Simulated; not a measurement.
# Si6N8, PBE: a self-consistent calculation at fixed positions

Program: an electronic-structure code (development build), plane waves with its own PAW datasets. The cell is strained, with displaced atoms. It was generated, and needn't be a real material.

## Input

Lengths are in Å, energies in eV and positions fractional. Keys for the starting density, mixing and convergence are left out.

```yaml
crystal:
  lattice:
    - [3.766045, 6.450353, -0.027704]
    - [-3.761842, 6.447927, 0.005005]
    - [-0.012505, -0.00501, 2.819751]
  atoms:
    - { symbol: Si, position: [0.757639, 0.39608, 0.115481] }
    - { symbol: Si, position: [0.59632, 0.180738, 0.717359] }
    - { symbol: Si, position: [0.815419, 0.752652, 0.23834] }
    - { symbol: Si, position: [0.204089, 0.611999, 0.739634] }
    - { symbol: Si, position: [0.437269, 0.832448, 0.265566] }
    - { symbol: Si, position: [0.178384, 0.236954, 0.742208] }
    - { symbol: "N", position: [0.083515, 0.295851, 0.26035] }
    - { symbol: "N", position: [0.713259, 0.298882, 0.684041] }
    - { symbol: "N", position: [0.662003, 0.074219, 0.222039] }
    - { symbol: "N", position: [0.946049, 0.713637, 0.708493] }
    - { symbol: "N", position: [0.33206, 0.668183, 0.234379] }
    - { symbol: "N", position: [0.362384, 0.97109, 0.791491] }
    - { symbol: "N", position: [0.649128, 0.676364, 0.25882] }
    - { symbol: "N", position: [0.316016, 0.35664, 0.680226] }
kpoints:
  mp_grid: { grid: [3, 3, 6], shift: [0.0, 0.5, 0.5] }
magnetization:
  spin_polarized: false
scf:
  occupations: { method: fermi_dirac }
  lower_state_search: "off"
hamiltonian:
  pseudopotentials: { kind: paw }
  xc: pbe
basis:
  ecutwfc: 420
```

## Result

- Free energy: -6890.0575 eV per cell, -492.1470 eV per atom (its zero depends on the PAW datasets)
- Energy extrapolated to zero smearing: -6890.0575 eV per cell
- Valence electrons: 64
- k-points at the start of the run: 27
- Spin: not polarised

Electrons near each atom are the smooth valence density's integral over a sphere (radii in Å: Si 1.40, N 1.02). The spheres may overlap, only waves up to 11 Å⁻¹ are summed, and the values aren't ionic charges.

| Atom | Electrons |
|---|---|
| Si 1 | 5.07 |
| Si 2 | 7.28 |
| Si 3 | 6.06 |
| Si 4 | 5.45 |
| Si 5 | 7.25 |
| Si 6 | 7.14 |
| N 7 | 5.47 |
| N 8 | 5.62 |
| N 9 | 5.47 |
| N 10 | 5.51 |
| N 11 | 5.16 |
| N 12 | 5.44 |
| N 13 | 5.66 |
| N 14 | 5.41 |

Long-wave Fourier components of the smooth valence density, as its integral over the cell times exp(-iG·r), in electrons:

| h k l | d, Å | Re | Im |
|---|---|---|---|
| 1 0 0 | 6.503 | -6.91 | 0.08 |
| 0 1 0 | 6.500 | -3.82 | -1.13 |
| 1 1 0 | 6.449 | -5.81 | 1.02 |
| 1 -1 0 | 3.764 | -4.81 | 2.59 |
| 2 1 0 | 3.734 | -7.47 | 5.22 |
| 1 2 0 | 3.732 | -1.43 | -1.22 |
| 2 0 0 | 3.252 | -8.97 | -0.69 |
| 0 2 0 | 3.250 | -12.2 | -1.70 |
| 2 2 0 | 3.225 | -5.86 | 3.00 |
| 0 0 1 | 2.820 | -2.01 | -0.45 |
| 1 0 -1 | 2.596 | -4.37 | -1.92 |
| 0 1 1 | 2.592 | 6.64 | 1.95 |
| 1 1 -1 | 2.587 | 5.70 | -1.64 |
| 0 1 -1 | 2.581 | -1.86 | 1.01 |

This state isn't known to be the ground state.
